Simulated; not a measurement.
# TaSe2Pb, PBE with spin-orbit coupling: a self-consistent calculation at fixed positions

Program: an electronic-structure code (development build), plane waves with its own PAW datasets. The cell matches entry 1537921 of the Crystallography Open Database, at 1.031 times its volume per atom.

## Input

Lengths are in Å, energies in eV and positions fractional. Keys for the starting density, mixing and convergence are left out.

```yaml
crystal:
  lattice:
    - [3.475679, 0.0, 0.0]
    - [-1.73784, 3.010029, 0.0]
    - [0.0, 0.0, 9.446977]
  atoms:
    - { symbol: Ta, position: [0.3333, 0.6667, 0.5] }
    - { symbol: Se, position: [0.0, 0.0, 0.31] }
    - { symbol: Se, position: [0.0, 0.0, 0.69] }
    - { symbol: Pb, position: [0.0, 0.0, 0.0] }
kpoints:
  mp_grid: { grid: [6, 6, 2], shift: [0.0, 0.0, 0.5] }
magnetization:
  noncollinear: true
  spin_orbit: true
scf:
  occupations: { method: fermi_dirac }
hamiltonian:
  pseudopotentials: { kind: paw_fr }
  xc: pbe
basis:
  ecutwfc: 420
```

## Result

- Free energy: -32840.8012 eV per cell, -8210.2003 eV per atom (its zero depends on the PAW datasets)
- Energy extrapolated to zero smearing: -32840.7697 eV per cell
- Valence electrons: 59
- k-points at the start of the run: 13
- Spin: spinor wavefunctions, with every site's spin moment under 0.01 μB

Electrons near each atom are the smooth valence density's integral over a sphere (radii in Å: Ta 1.40, Se 1.40, Pb 1.40). The spheres may overlap, only waves up to 11 Å⁻¹ are summed, and the values aren't ionic charges.

| Atom | Electrons |
|---|---|
| Ta 1 | 11.03 |
| Se 2 | 15.10 |
| Se 3 | 15.10 |
| Pb 4 | 11.94 |

Long-wave Fourier components of the smooth valence density, as its integral over the cell times exp(-iG·r), in electrons:

| h k l | d, Å | Re | Im |
|---|---|---|---|
| 0 0 1 | 9.447 | -10.3 | 0.00 |
| 0 0 2 | 4.723 | 0.42 | 0.00 |
| 0 0 3 | 3.149 | 21.4 | 0.00 |
| 0 1 0 | 3.010 | 26.0 | 5.65 |
| 1 0 0 | 3.010 | 26.0 | -5.65 |
| 1 -1 0 | 3.010 | 26.0 | 5.65 |
| 0 1 1 | 2.868 | 2.41 | -5.31 |
| 0 1 -1 | 2.868 | 2.41 | -5.31 |
| 1 0 1 | 2.868 | 2.41 | 5.31 |
| 1 0 -1 | 2.868 | 2.41 | 5.31 |
| 1 -1 1 | 2.868 | 2.41 | -5.30 |
| 1 -1 -1 | 2.868 | 2.41 | -5.30 |
| 0 1 2 | 2.538 | -10.5 | 4.46 |
| 0 1 -2 | 2.538 | -10.5 | 4.46 |

This state isn't known to be the ground state.
